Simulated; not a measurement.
# Br3CsGe, a composed functional: a self-consistent calculation at fixed positions

Program: an electronic-structure code (development build), plane waves with its own PAW datasets. The cell is a known structure type with other elements put in, then strained and with its atoms displaced. It was generated, and needn't be a real material.

## Input

Lengths are in Å, energies in eV and positions fractional. Keys for the starting density, mixing and convergence are left out.

```yaml
crystal:
  lattice:
    - [3.986307, 2.333784, 3.402396]
    - [-4.078617, 2.331817, 3.512818]
    - [-0.047858, -4.589033, 3.405362]
  atoms:
    - { symbol: Br, position: [0.499144, 0.001514, 0.508435] }
    - { symbol: Br, position: [0.500559, 0.513754, 0.996108] }
    - { symbol: Br, position: [0.997226, 0.501807, 0.515352] }
    - { symbol: Cs, position: [0.982037, 0.012895, 0.988967] }
    - { symbol: Ge, position: [0.512105, 0.567875, 0.538794] }
kpoints:
  mp_grid: { grid: [3, 3, 3], shift: [0.0, 0.5, 0.5] }
magnetization:
  spin_polarized: false
scf:
  occupations: { method: fermi_dirac }
  lower_state_search: "off"
hamiltonian:
  pseudopotentials: { kind: paw }
  xc: { exchange: r2scan, correlation: pbe }
basis:
  ecutwfc: 500
```

## Result

- Free energy: -18371.1087 eV per cell, -3674.2217 eV per atom (its zero depends on the PAW datasets)
- Energy extrapolated to zero smearing: -18371.1087 eV per cell
- Valence electrons: 44
- k-points at the start of the run: 14
- Spin: not polarised

Electrons near each atom are the smooth valence density's integral over a sphere (radii in Å: Br 1.40, Cs 1.40, Ge 1.40). The spheres may overlap, only waves up to 11 Å⁻¹ are summed, and the values aren't ionic charges.

| Atom | Electrons |
|---|---|
| Br 1 | 6.11 |
| Br 2 | 6.11 |
| Br 3 | 6.07 |
| Cs 4 | 6.69 |
| Ge 5 | 12.41 |

Long-wave Fourier components of the smooth valence density, as its integral over the cell times exp(-iG·r), in electrons:

| h k l | d, Å | Re | Im |
|---|---|---|---|
| 0 1 0 | 5.857 | -10.4 | 5.02 |
| 1 0 0 | 5.733 | -11.4 | 1.72 |
| 0 0 1 | 5.708 | -11.0 | 4.33 |
| 0 1 1 | 4.178 | 9.02 | -6.83 |
| 1 1 0 | 4.166 | 9.98 | -5.56 |
| 1 0 1 | 4.085 | 10.6 | -2.52 |
| 1 -1 0 | 4.031 | 10.4 | 4.81 |
| 1 0 -1 | 4.006 | 11.0 | 1.89 |
| 0 1 -1 | 4.003 | 10.9 | -2.02 |
| 1 1 1 | 3.439 | 7.03 | 6.53 |
| 1 -1 -1 | 3.318 | 5.42 | -4.31 |
| 1 1 -1 | 3.296 | 3.96 | 2.55 |
| 1 -1 1 | 3.269 | 3.44 | -0.15 |
| 0 2 0 | 2.929 | 17.2 | -8.05 |

This state isn't known to be the ground state.
